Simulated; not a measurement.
# V2Cl4, PBE +U: a self-consistent calculation at fixed positions

Program: an electronic-structure code (development build), plane waves with its own PAW datasets. The cell is a known structure type with other elements put in, at an estimated volume. It was generated, and needn't be a real material.

## Input

Lengths are in Å, energies in eV and positions fractional. Keys for the starting density, mixing and convergence are left out.

```yaml
crystal:
  lattice:
    - [5.7961099, 0.0, 0.0]
    - [0.0, 5.7961099, 0.0]
    - [0.0, 0.0, 3.81008256]
  atoms:
    - { symbol: V, position: [0.0, 0.0, 0.0], spin: 3.0 }
    - { symbol: V, position: [0.5, 0.5, 0.5], spin: 3.0 }
    - { symbol: Cl, position: [0.304, 0.304, 0.0] }
    - { symbol: Cl, position: [0.696, 0.696, 0.0] }
    - { symbol: Cl, position: [0.804, 0.196, 0.5] }
    - { symbol: Cl, position: [0.196, 0.804, 0.5] }
kpoints:
  mp_grid: { grid: [3, 3, 5], shift: [0.5, 0.5, 0.5] }
magnetization:
  spin_polarized: true
scf:
  occupations: { method: gaussian, width: 0.0287 }
hamiltonian:
  pseudopotentials: { kind: paw }
  xc: pbe
  hubbard:
    projectors: all-electron-ortho-atomic
    sites: [{ species: V, l: d, u_eff: 5.04 }]
basis:
  ecutwfc: 420
```

## Result

- Free energy: -10146.3040 eV per cell, -1691.0507 eV per atom (its zero depends on the PAW datasets)
- Energy extrapolated to zero smearing: -10146.3040 eV per cell
- Valence electrons: 54
- k-points at the start of the run: 9
- Spin: collinear
- Total spin moment of the cell: about 6.0 μB

Electrons near each atom are the smooth valence density's integral over a sphere (radii in Å: V 1.40, Cl 1.28). The spheres may overlap, only waves up to 11 Å⁻¹ are summed, and the values aren't ionic charges. The spin moments are the program's own, from other spheres that don't overlap.

| Atom | Electrons | Spin moment, μB |
|---|---|---|
| V 1 | 11.88 | 2.52 |
| V 2 | 11.88 | 2.52 |
| Cl 3 | 6.33 | -0.01 |
| Cl 4 | 6.33 | -0.01 |
| Cl 5 | 6.33 | -0.01 |
| Cl 6 | 6.33 | -0.01 |

Long-wave Fourier components of the smooth valence density, as the integral over the cell of the density times exp(-iG·r), in electrons:

| h k l | d, Å | Re | Im |
|---|---|---|---|
| 1 1 0 | 4.098 | 21.8 | 0.00 |
| 1 -1 0 | 4.098 | 21.8 | 0.00 |
| 0 1 1 | 3.184 | 12.2 | 0.00 |
| 0 1 -1 | 3.184 | 12.2 | 0.00 |
| 1 0 1 | 3.184 | 12.2 | 0.00 |
| 1 0 -1 | 3.184 | 12.2 | 0.00 |
| 0 2 0 | 2.898 | 5.92 | 0.00 |
| 2 0 0 | 2.898 | 5.92 | 0.00 |
| 1 1 1 | 2.791 | -11.2 | 0.00 |
| 1 1 -1 | 2.791 | -11.2 | 0.00 |
| 1 -1 1 | 2.791 | 11.2 | 0.00 |
| 1 -1 -1 | 2.791 | 11.2 | 0.00 |
| 1 2 0 | 2.592 | 6.59 | 0.00 |
| 1 -2 0 | 2.592 | -6.59 | 0.00 |

This state isn't known to be the ground state.
